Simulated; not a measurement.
# Bi2C4Se4, HSE06: a self-consistent calculation at fixed positions

Program: an electronic-structure code (development build), plane waves with its own PAW datasets. The cell is a known structure type with other elements put in, at an estimated volume. It was generated, and needn't be a real material.

## Input

Lengths are in Å, energies in eV and positions fractional. Keys for the starting density, mixing and convergence are left out.

```yaml
crystal:
  lattice:
    - [6.816374, 0.0, 0.0]
    - [0.0, 8.602977, 0.0]
    - [0.0, 0.0, 3.923481]
  atoms:
    - { symbol: Bi, position: [0.5, 0.5, 0.0] }
    - { symbol: Bi, position: [0.0, 0.0, 0.0] }
    - { symbol: C, position: [0.39222, 0.83311, 0.5] }
    - { symbol: C, position: [0.60778, 0.16689, 0.5] }
    - { symbol: C, position: [0.89222, 0.66689, 0.5] }
    - { symbol: C, position: [0.10778, 0.33311, 0.5] }
    - { symbol: Se, position: [0.23025, 0.59445, 0.0] }
    - { symbol: Se, position: [0.76975, 0.40555, 0.0] }
    - { symbol: Se, position: [0.73025, 0.90555, 0.0] }
    - { symbol: Se, position: [0.26975, 0.09445, 0.0] }
kpoints:
  mp_grid: { grid: [2, 1, 3], shift: [0, 0, 0] }
magnetization:
  spin_polarized: false
scf:
  occupations: { method: fermi_dirac }
hamiltonian:
  pseudopotentials: { kind: paw }
  xc: hse06
basis:
  ecutwfc: 420
```

## Result

The hybrid ran on the mesh above. Its free energy and density were then corrected to a 3×2×5 mesh, by adding the change that a PBE run showed between the two meshes.

- Free energy: -47639.0243 eV per cell, -4763.9024 eV per atom (its zero depends on the PAW datasets)
- Valence electrons: 110
- k-points at the start of the run: 4
- Spin: not polarised

Electrons near each atom are the smooth valence density's integral over a sphere (radii in Å: Bi 1.40, C 1.06, Se 1.40). The spheres may overlap, only waves up to 11 Å⁻¹ are summed, and the values aren't ionic charges.

| Atom | Electrons |
|---|---|
| Bi 1 | 13.82 |
| Bi 2 | 13.82 |
| C 3 | 2.90 |
| C 4 | 2.90 |
| C 5 | 2.90 |
| C 6 | 2.90 |
| Se 7 | 15.52 |
| Se 8 | 15.52 |
| Se 9 | 15.52 |
| Se 10 | 15.52 |

Long-wave Fourier components of the smooth valence density, as its integral over the cell times exp(-iG·r), in electrons:

| h k l | d, Å | Re | Im |
|---|---|---|---|
| 1 1 0 | 5.343 | 12.6 | 0.00 |
| 1 -1 0 | 5.343 | 12.6 | 0.00 |
| 0 2 0 | 4.301 | 34.4 | 0.00 |
| 0 0 1 | 3.924 | 58.4 | 0.00 |
| 1 2 0 | 3.638 | -38.8 | 0.00 |
| 1 -2 0 | 3.638 | 38.8 | 0.00 |
| 2 0 0 | 3.408 | -26.0 | 0.00 |
| 2 1 0 | 3.169 | -1.68 | 0.00 |
| 2 -1 0 | 3.169 | 1.68 | 0.00 |
| 1 1 1 | 3.162 | 15.5 | 0.00 |
| 1 1 -1 | 3.162 | 15.5 | 0.00 |
| 1 -1 1 | 3.162 | 15.5 | 0.00 |
| 1 -1 -1 | 3.162 | 15.5 | 0.00 |
| 0 2 1 | 2.899 | 35.3 | 0.00 |

This state isn't known to be the ground state.
